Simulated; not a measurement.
# Fe2Ho12Bi4, PBE: a self-consistent calculation at fixed positions

Program: an electronic-structure code (development build), plane waves with its own PAW datasets. The cell is strained, with displaced atoms. It was generated, and needn't be a real material.

## Input

Lengths are in Å, energies in eV and positions fractional. Keys for the starting density, mixing and convergence are left out.

```yaml
crystal:
  lattice:
    - [8.705118, -0.215734, -0.311003]
    - [-4.696917, 6.934505, 4.454185]
    - [-0.315055, -0.158829, 8.868929]
  atoms:
    - { symbol: Fe, position: [0.99984, 0.996008, 0.252064] }
    - { symbol: Fe, position: [0.999893, 0.998384, 0.752402] }
    - { symbol: Ho, position: [0.23871, 0.004278, 0.993852] }
    - { symbol: Ho, position: [0.238946, 0.001501, 0.495883] }
    - { symbol: Ho, position: [0.758738, 0.754725, 0.121665] }
    - { symbol: Ho, position: [0.768355, 0.762168, 0.618503] }
    - { symbol: Ho, position: [0.999318, 0.236287, 0.378456] }
    - { symbol: Ho, position: [0.001443, 0.234667, 0.882397] }
    - { symbol: Ho, position: [0.605564, 0.999851, 0.25272] }
    - { symbol: Ho, position: [0.605468, 0.001561, 0.741772] }
    - { symbol: Ho, position: [0.399615, 0.395811, 0.053017] }
    - { symbol: Ho, position: [0.400259, 0.397105, 0.552924] }
    - { symbol: Ho, position: [0.002916, 0.60124, 0.446347] }
    - { symbol: Ho, position: [0.00404, 0.603396, 0.949391] }
    - { symbol: Bi, position: [0.338882, 0.677382, 0.159893] }
    - { symbol: Bi, position: [0.340214, 0.672375, 0.664449] }
    - { symbol: Bi, position: [0.668334, 0.335246, 0.327781] }
    - { symbol: Bi, position: [0.670237, 0.332263, 0.841888] }
kpoints:
  mp_grid: { grid: [3, 3, 3], shift: [0.5, 0.0, 0.5] }
magnetization:
  spin_polarized: false
scf:
  occupations: { method: fermi_dirac }
  lower_state_search: "off"
hamiltonian:
  pseudopotentials: { kind: paw }
  xc: pbe
basis:
  ecutwfc: 420
```

## Result

- Free energy: -194358.1709 eV per cell, -10797.6762 eV per atom (its zero depends on the PAW datasets)
- Energy extrapolated to zero smearing: -194354.0312 eV per cell
- Valence electrons: 344
- k-points at the start of the run: 14
- Spin: not polarised

Electrons near each atom are the smooth valence density's integral over a sphere (radii in Å: Fe 1.40, Ho 1.40, Bi 1.40). The spheres may overlap, only waves up to 11 Å⁻¹ are summed, and the values aren't ionic charges.

| Atom | Electrons |
|---|---|
| Fe 1 | 15.43 |
| Fe 2 | 15.43 |
| Ho 3 | 18.97 |
| Ho 4 | 18.97 |
| Ho 5 | 18.99 |
| Ho 6 | 18.99 |
| Ho 7 | 18.97 |
| Ho 8 | 18.97 |
| Ho 9 | 18.91 |
| Ho 10 | 18.90 |
| Ho 11 | 18.91 |
| Ho 12 | 18.90 |
| Ho 13 | 18.90 |
| Ho 14 | 18.91 |
| Bi 15 | 13.02 |
| Bi 16 | 13.03 |
| Bi 17 | 13.05 |
| Bi 18 | 13.03 |

Long-wave Fourier components of the smooth valence density, as its integral over the cell times exp(-iG·r), in electrons:

| h k l | d, Å | Re | Im |
|---|---|---|---|
| 0 0 1 | 7.587 | 0.24 | -1.17 |
| 1 -1 0 | 7.530 | 25.2 | -1.43 |
| 0 1 1 | 7.313 | -1.94 | 0.04 |
| 1 0 0 | 7.173 | 24.6 | 0.84 |
| 0 1 0 | 6.895 | 25.8 | 0.23 |
| 1 -1 -1 | 6.434 | 0.92 | -1.60 |
| 1 0 1 | 5.982 | 1.49 | -0.42 |
| 1 -2 -1 | 4.729 | 0.92 | 0.48 |
| 1 0 -1 | 4.679 | -1.03 | -0.97 |
| 1 -1 1 | 4.670 | -0.04 | -0.57 |
| 0 1 2 | 4.423 | 16.5 | 1.64 |
| 1 1 1 | 4.381 | 0.40 | -1.56 |
| 2 -1 0 | 4.340 | -1.28 | -10.7 |
| 1 -2 0 | 4.156 | -0.18 | 12.4 |

This state isn't known to be the ground state.
